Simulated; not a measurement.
# Lu4Ge4Al2, PBE: a self-consistent calculation at fixed positions

Program: an electronic-structure code (development build), plane waves with its own PAW datasets. The cell is a known structure type with other elements put in, at an estimated volume. It was generated, and needn't be a real material.

## Input

Lengths are in Å, energies in eV and positions fractional. Keys for the starting density, mixing and convergence are left out.

```yaml
crystal:
  lattice:
    - [6.979612, 0.0, 0.0]
    - [0.0, 6.979612, 0.0]
    - [0.0, 0.0, 4.266921]
  atoms:
    - { symbol: Lu, position: [0.17662, 0.67662, 0.5] }
    - { symbol: Lu, position: [0.32338, 0.17662, 0.5] }
    - { symbol: Lu, position: [0.82338, 0.32338, 0.5] }
    - { symbol: Lu, position: [0.67662, 0.82338, 0.5] }
    - { symbol: Ge, position: [0.6275, 0.1275, 0.0] }
    - { symbol: Ge, position: [0.8725, 0.6275, 0.0] }
    - { symbol: Ge, position: [0.3725, 0.8725, 0.0] }
    - { symbol: Ge, position: [0.1275, 0.3725, 0.0] }
    - { symbol: Al, position: [0.0, 0.0, 0.0] }
    - { symbol: Al, position: [0.5, 0.5, 0.0] }
kpoints:
  mp_grid: { grid: [3, 3, 4], shift: [0.0, 0.0, 0.0] }
magnetization:
  spin_polarized: false
scf:
  occupations: { method: fermi_dirac }
  lower_state_search: "off"
hamiltonian:
  pseudopotentials: { kind: paw }
  xc: pbe
basis:
  ecutwfc: 420
```

## Result

- Free energy: -77191.0869 eV per cell, -7719.1087 eV per atom (its zero depends on the PAW datasets)
- Energy extrapolated to zero smearing: -77191.0124 eV per cell
- Valence electrons: 162
- k-points at the start of the run: 9
- Spin: not polarised

Electrons near each atom are the smooth valence density's integral over a sphere (radii in Å: Lu 1.40, Ge 1.40, Al 1.40). The spheres may overlap, only waves up to 11 Å⁻¹ are summed, and the values aren't ionic charges.

| Atom | Electrons |
|---|---|
| Lu 1 | 22.88 |
| Lu 2 | 22.88 |
| Lu 3 | 22.88 |
| Lu 4 | 22.88 |
| Ge 5 | 13.16 |
| Ge 6 | 13.16 |
| Ge 7 | 13.16 |
| Ge 8 | 13.16 |
| Al 9 | 1.92 |
| Al 10 | 1.92 |

Long-wave Fourier components of the smooth valence density, as the integral over the cell of the density times exp(-iG·r), in electrons:

| h k l | d, Å | Re | Im |
|---|---|---|---|
| 1 1 0 | 4.935 | -36.7 | 0.00 |
| 1 -1 0 | 4.935 | -36.7 | 0.00 |
| 0 0 1 | 4.267 | -32.7 | 0.00 |
| 0 2 0 | 3.490 | -44.6 | 0.00 |
| 2 0 0 | 3.490 | -44.6 | 0.00 |
| 1 1 1 | 3.228 | -4.10 | 0.00 |
| 1 1 -1 | 3.228 | -4.10 | 0.00 |
| 1 -1 1 | 3.228 | -4.10 | 0.00 |
| 1 -1 -1 | 3.228 | -4.10 | 0.00 |
| 1 2 0 | 3.121 | -21.5 | 0.00 |
| 1 -2 0 | 3.121 | 21.5 | 0.00 |
| 2 1 0 | 3.121 | 21.5 | 0.00 |
| 2 -1 0 | 3.121 | -21.5 | 0.00 |
| 0 2 1 | 2.701 | 38.0 | 0.00 |

This state isn't known to be the ground state.
